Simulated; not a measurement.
# Ba4W2Fe2O12, PBE +U: a self-consistent calculation at fixed positions

Program: an electronic-structure code (development build), plane waves with its own PAW datasets. The cell is a known structure type with other elements put in, at an estimated volume. It was generated, and needn't be a real material.

## Input

Lengths are in Å, energies in eV and positions fractional. Keys for the starting density, mixing and convergence are left out.

```yaml
crystal:
  lattice:
    - [4.06604185, 4.06604185, 8.1320837]
    - [8.1320837, 4.06604185, 4.06604185]
    - [4.06604185, 8.1320837, 4.06604185]
  atoms:
    - { symbol: Ba, position: [0.125, 0.125, 0.125] }
    - { symbol: Ba, position: [0.625, 0.625, 0.625] }
    - { symbol: Ba, position: [0.375, 0.375, 0.375] }
    - { symbol: Ba, position: [0.875, 0.875, 0.875] }
    - { symbol: W, position: [0.0, 0.0, 0.0] }
    - { symbol: W, position: [0.5, 0.5, 0.5] }
    - { symbol: Fe, position: [0.25, 0.25, 0.25] }
    - { symbol: Fe, position: [0.75, 0.75, 0.75] }
    - { symbol: O, position: [0.3765, 0.8705, 0.3765] }
    - { symbol: O, position: [0.8765, 0.3705, 0.8765] }
    - { symbol: O, position: [0.3765, 0.3765, 0.8705] }
    - { symbol: O, position: [0.8765, 0.8765, 0.3705] }
    - { symbol: O, position: [0.1235, 0.6295, 0.1235] }
    - { symbol: O, position: [0.6235, 0.1295, 0.6235] }
    - { symbol: O, position: [0.1235, 0.1235, 0.6295] }
    - { symbol: O, position: [0.6235, 0.6235, 0.1295] }
    - { symbol: O, position: [0.3705, 0.8765, 0.8765] }
    - { symbol: O, position: [0.8705, 0.3765, 0.3765] }
    - { symbol: O, position: [0.1295, 0.6235, 0.6235] }
    - { symbol: O, position: [0.6295, 0.1235, 0.1235] }
kpoints:
  mp_grid: { grid: [4, 4, 4], shift: [0.0, 0.0, 0.0] }
magnetization:
  spin_polarized: true
scf:
  occupations: { method: gaussian, width: 0.0661 }
hamiltonian:
  pseudopotentials: { kind: paw }
  xc: pbe
  hubbard:
    projectors: all-electron-ortho-atomic
    sites: [{ species: Fe, l: d, u_eff: 6.94 }]
basis:
  ecutwfc: 420
```

## Result

- Free energy: -60351.1984 eV per cell, -3017.5599 eV per atom (its zero depends on the PAW datasets)
- Energy extrapolated to zero smearing: -60351.1984 eV per cell
- Valence electrons: 172
- k-points at the start of the run: 36 (the crystal's symmetry wasn't imposed)
- Spin: collinear
- Total spin moment of the cell: about 0.0 μB

Electrons near each atom are the smooth valence density's integral over a sphere (radii in Å: Ba 1.40, W 1.40, Fe 1.40, O 0.95). The spheres may overlap, only waves up to 11 Å⁻¹ are summed, and the values aren't ionic charges. The spin moments are the program's own, from other spheres that don't overlap.

| Atom | Electrons | Spin moment, μB |
|---|---|---|
| Ba 1 | 7.42 | 0.00 |
| Ba 2 | 7.42 | 0.00 |
| Ba 3 | 7.42 | 0.00 |
| Ba 4 | 7.42 | 0.00 |
| W 5 | 12.85 | 0.00 |
| W 6 | 12.85 | 0.00 |
| Fe 7 | 15.70 | -3.44 |
| Fe 8 | 15.70 | 3.44 |
| O 9 | 5.71 | -0.02 |
| O 10 | 5.71 | 0.02 |
| O 11 | 5.71 | -0.02 |
| O 12 | 5.71 | 0.02 |
| O 13 | 5.71 | -0.02 |
| O 14 | 5.71 | 0.02 |
| O 15 | 5.71 | -0.02 |
| O 16 | 5.71 | 0.02 |
| O 17 | 5.70 | 0.02 |
| O 18 | 5.70 | -0.02 |
| O 19 | 5.70 | 0.02 |
| O 20 | 5.70 | -0.02 |

Long-wave Fourier components of the smooth valence density, as its integral over the cell times exp(-iG·r), in electrons:

| h k l | d, Å | Re | Im |
|---|---|---|---|
| 0 0 1 | 4.904 | 0.00 | 0.02 |
| 0 1 0 | 4.904 | 0.00 | 0.02 |
| 0 1 1 | 4.695 | -5.48 | 0.00 |
| 1 0 1 | 4.695 | -5.48 | 0.00 |
| 1 1 0 | 4.695 | -5.48 | 0.00 |
| 2 2 2 | 4.695 | -5.48 | 0.00 |
| 1 1 2 | 4.066 | 43.9 | 0.00 |
| 1 2 1 | 4.066 | 43.9 | 0.00 |
| 2 1 1 | 4.066 | 43.8 | 0.00 |
| 1 2 2 | 3.731 | 0.00 | -0.09 |
| 2 1 2 | 3.731 | 0.00 | 0.02 |
| 2 2 1 | 3.731 | 0.00 | 0.02 |
| 2 2 3 | 3.130 | 0.00 | 0.05 |
| 2 3 2 | 3.130 | 0.00 | 0.05 |

This state isn't known to be the ground state.
